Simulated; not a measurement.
# Ga3Mg3Dy3, PBE: a self-consistent calculation at fixed positions

Program: an electronic-structure code (development build), plane waves with its own PAW datasets. The cell is a known structure type with other elements put in, then strained and with its atoms displaced. It was generated, and needn't be a real material.

## Input

Lengths are in Å, energies in eV and positions fractional. Keys for the starting density, mixing and convergence are left out.

```yaml
crystal:
  lattice:
    - [3.671185, 6.583832, -0.093505]
    - [-3.757473, 6.63365, -0.065258]
    - [-0.017068, -0.055385, 4.470392]
  atoms:
    - { symbol: Ga, position: [0.986892, 0.992146, 0.085775] }
    - { symbol: Ga, position: [0.292262, 0.371983, 0.506178] }
    - { symbol: Ga, position: [0.691409, 0.670698, 0.465814] }
    - { symbol: Mg, position: [0.759671, 0.256787, 0.516282] }
    - { symbol: Mg, position: [0.221087, 0.982345, 0.490556] }
    - { symbol: Mg, position: [0.976668, 0.73717, 0.583331] }
    - { symbol: Dy, position: [0.455951, 0.577518, 0.025216] }
    - { symbol: Dy, position: [0.556544, 0.014607, 0.058151] }
    - { symbol: Dy, position: [0.047285, 0.395906, 0.972092] }
kpoints:
  mp_grid: { grid: [3, 3, 4], shift: [0.5, 0.0, 0.5] }
magnetization:
  spin_polarized: false
scf:
  occupations: { method: fermi_dirac }
  lower_state_search: "off"
hamiltonian:
  pseudopotentials: { kind: paw }
  xc: pbe
basis:
  ecutwfc: 420
```

## Result

- Free energy: -48928.5171 eV per cell, -5436.5019 eV per atom (its zero depends on the PAW datasets)
- Energy extrapolated to zero smearing: -48927.3125 eV per cell
- Valence electrons: 129
- k-points at the start of the run: 18
- Spin: not polarised

Electrons near each atom are the smooth valence density's integral over a sphere (radii in Å: Ga 1.40, Mg 1.40, Dy 1.40). The spheres may overlap, only waves up to 11 Å⁻¹ are summed, and the values aren't ionic charges.

| Atom | Electrons |
|---|---|
| Ga 1 | 12.02 |
| Ga 2 | 12.08 |
| Ga 3 | 12.06 |
| Mg 4 | 8.95 |
| Mg 5 | 8.99 |
| Mg 6 | 9.08 |
| Dy 7 | 17.82 |
| Dy 8 | 17.84 |
| Dy 9 | 17.91 |

Long-wave Fourier components of the smooth valence density, as the integral over the cell of the density times exp(-iG·r), in electrons:

| h k l | d, Å | Re | Im |
|---|---|---|---|
| 1 1 0 | 6.607 | -7.77 | -0.29 |
| 0 1 0 | 6.512 | -6.30 | -0.66 |
| 1 0 0 | 6.438 | -1.08 | -1.81 |
| 0 0 1 | 4.469 | 9.98 | -8.40 |
| 1 2 0 | 3.811 | 8.70 | 9.37 |
| 2 1 0 | 3.767 | 2.05 | 0.67 |
| 1 1 -1 | 3.745 | 3.19 | 3.74 |
| 1 -1 0 | 3.714 | 10.6 | 14.1 |
| 1 0 -1 | 3.704 | -9.31 | -11.9 |
| 0 1 -1 | 3.694 | 1.63 | 6.37 |
| 0 1 1 | 3.676 | 4.71 | -14.4 |
| 1 1 1 | 3.660 | -2.52 | -4.54 |
| 1 0 1 | 3.640 | -3.40 | 5.53 |
| 2 2 0 | 3.303 | 28.6 | -12.6 |

This state isn't known to be the ground state. Spin polarisation was switched off, and a magnetic state may lie much lower.
